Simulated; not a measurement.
# Cu2Na2O6, r2SCAN: a self-consistent calculation at fixed positions

Program: an electronic-structure code (development build), plane waves with its own PAW datasets. The cell is a known structure type with other elements put in, at an estimated volume. It was generated, and needn't be a real material.

## Input

Lengths are in Å, energies in eV and positions fractional. Keys for the starting density, mixing and convergence are left out.

```yaml
crystal:
  lattice:
    - [2.8935986, 0.0, 0.0]
    - [1.4467993, -4.80136386, 0.0]
    - [0.0, 0.0, -7.06235185]
  atoms:
    - { symbol: Cu, position: [0.0, 0.0, 0.0] }
    - { symbol: Cu, position: [0.0, 0.0, 0.5] }
    - { symbol: Na, position: [0.254, 0.492, 0.75] }
    - { symbol: Na, position: [0.746, 0.508, 0.25] }
    - { symbol: O, position: [0.9276, 0.1448, 0.75] }
    - { symbol: O, position: [0.0724, 0.8552, 0.25] }
    - { symbol: O, position: [0.6273, 0.7454, 0.9424] }
    - { symbol: O, position: [0.3727, 0.2546, 0.4424] }
    - { symbol: O, position: [0.3727, 0.2546, 0.0576] }
    - { symbol: O, position: [0.6273, 0.7454, 0.5576] }
kpoints:
  mp_grid: { grid: [6, 4, 3], shift: [0.0, 0.0, 0.0] }
magnetization:
  spin_polarized: false
scf:
  occupations: { method: tetrahedron }
  lower_state_search: "off"
hamiltonian:
  pseudopotentials: { kind: paw }
  xc: r2scan
basis:
  ecutwfc: 500
```

## Result

- Free energy: -19640.4078 eV per cell, -1964.0408 eV per atom (its zero depends on the PAW datasets)
- Valence electrons: 92
- k-points at the start of the run: 28
- Spin: not polarised

Electrons near each atom are the smooth valence density's integral over a sphere (radii in Å: Cu 1.40, Na 1.40, O 0.95). The spheres may overlap, only waves up to 11 Å⁻¹ are summed, and the values aren't ionic charges.

| Atom | Electrons |
|---|---|
| Cu 1 | 19.60 |
| Cu 2 | 19.60 |
| Na 3 | 8.67 |
| Na 4 | 8.67 |
| O 5 | 5.56 |
| O 6 | 5.56 |
| O 7 | 5.53 |
| O 8 | 5.53 |
| O 9 | 5.53 |
| O 10 | 5.53 |

Long-wave Fourier components of the smooth valence density, as its integral over the cell times exp(-iG·r), in electrons:

| h k l | d, Å | Re | Im |
|---|---|---|---|
| 0 1 0 | 4.801 | 23.7 | 0.00 |
| 0 1 1 | 3.971 | 1.65 | 0.00 |
| 0 1 -1 | 3.971 | -1.65 | 0.00 |
| 0 0 2 | 3.531 | 20.8 | 0.00 |
| 0 1 2 | 2.845 | 35.2 | 0.00 |
| 0 1 -2 | 2.845 | 35.2 | 0.00 |
| 1 0 0 | 2.771 | 22.9 | 0.00 |
| 1 1 0 | 2.771 | 22.9 | 0.00 |
| 1 0 1 | 2.579 | 5.01 | 0.00 |
| 1 0 -1 | 2.579 | -5.01 | 0.00 |
| 1 1 1 | 2.579 | -5.01 | 0.00 |
| 1 1 -1 | 2.579 | 5.01 | 0.00 |
| 0 2 0 | 2.401 | 20.8 | 0.00 |
| 0 2 1 | 2.273 | 5.79 | 0.00 |

This state isn't known to be the ground state.
